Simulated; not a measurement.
# Ti2S6, r2SCANh: a self-consistent calculation at fixed positions

Program: an electronic-structure code (development build), plane waves with its own PAW datasets. The cell matches entry 1520546 of the Crystallography Open Database, at 1.034 times its volume per atom.

## Input

Lengths are in Å, energies in eV and positions fractional. Keys for the starting density, mixing and convergence are left out.

```yaml
crystal:
  lattice:
    - [5.002849, 0.0, 0.0]
    - [0.0, 3.416429, 0.0]
    - [-1.172488, 0.0, 8.767534]
  atoms:
    - { symbol: Ti, position: [0.2872, 0.25, 0.151] }
    - { symbol: Ti, position: [0.7128, 0.75, 0.849] }
    - { symbol: S, position: [0.4614, 0.25, 0.6764] }
    - { symbol: S, position: [0.5386, 0.75, 0.3236] }
    - { symbol: S, position: [0.7601, 0.25, 0.0514] }
    - { symbol: S, position: [0.2399, 0.75, 0.9486] }
    - { symbol: S, position: [0.8883, 0.25, 0.673] }
    - { symbol: S, position: [0.1117, 0.75, 0.327] }
kpoints:
  mp_grid: { grid: [2, 4, 1], shift: [0, 0, 0] }
magnetization:
  spin_polarized: false
scf:
  occupations: { method: fermi_dirac }
hamiltonian:
  pseudopotentials: { kind: paw }
  xc: r2scanh
basis:
  ecutwfc: 500
```

## Result

The hybrid ran on the mesh above. Its free energy and density were then corrected to a 4×5×2 mesh, by adding the change that an r2SCAN run showed between the two meshes.

- Free energy: -10450.7441 eV per cell, -1306.3430 eV per atom (its zero depends on the PAW datasets)
- Valence electrons: 60
- k-points at the start of the run: 6
- Spin: not polarised

Electrons near each atom are the smooth valence density's integral over a sphere (radii in Å: Ti 1.40, S 1.32). The spheres may overlap, only waves up to 11 Å⁻¹ are summed, and the values aren't ionic charges.

| Atom | Electrons |
|---|---|
| Ti 1 | 10.91 |
| Ti 2 | 10.91 |
| S 3 | 5.37 |
| S 4 | 5.37 |
| S 5 | 5.43 |
| S 6 | 5.43 |
| S 7 | 5.35 |
| S 8 | 5.35 |

Long-wave Fourier components of the smooth valence density, as its integral over the cell times exp(-iG·r), in electrons:

| h k l | d, Å | Re | Im |
|---|---|---|---|
| 0 0 1 | 8.768 | 13.4 | 0.00 |
| 1 0 0 | 4.959 | -5.70 | 0.00 |
| 1 0 -1 | 4.584 | 13.7 | 0.00 |
| 0 0 2 | 4.384 | -8.60 | 0.00 |
| 1 0 1 | 4.090 | -15.5 | 0.00 |
| 1 0 -2 | 3.524 | 11.2 | 0.00 |
| 0 1 1 | 3.183 | -4.12 | 0.00 |
| 0 1 -1 | 3.183 | 4.12 | 0.00 |
| 1 0 2 | 3.087 | -6.14 | 0.00 |
| 0 0 3 | 2.922 | -1.20 | 0.00 |
| 1 1 0 | 2.813 | -6.56 | 0.00 |
| 1 -1 0 | 2.813 | 6.56 | 0.00 |
| 1 1 -1 | 2.739 | -5.69 | 0.00 |
| 1 -1 -1 | 2.739 | 5.69 | 0.00 |

This state isn't known to be the ground state.
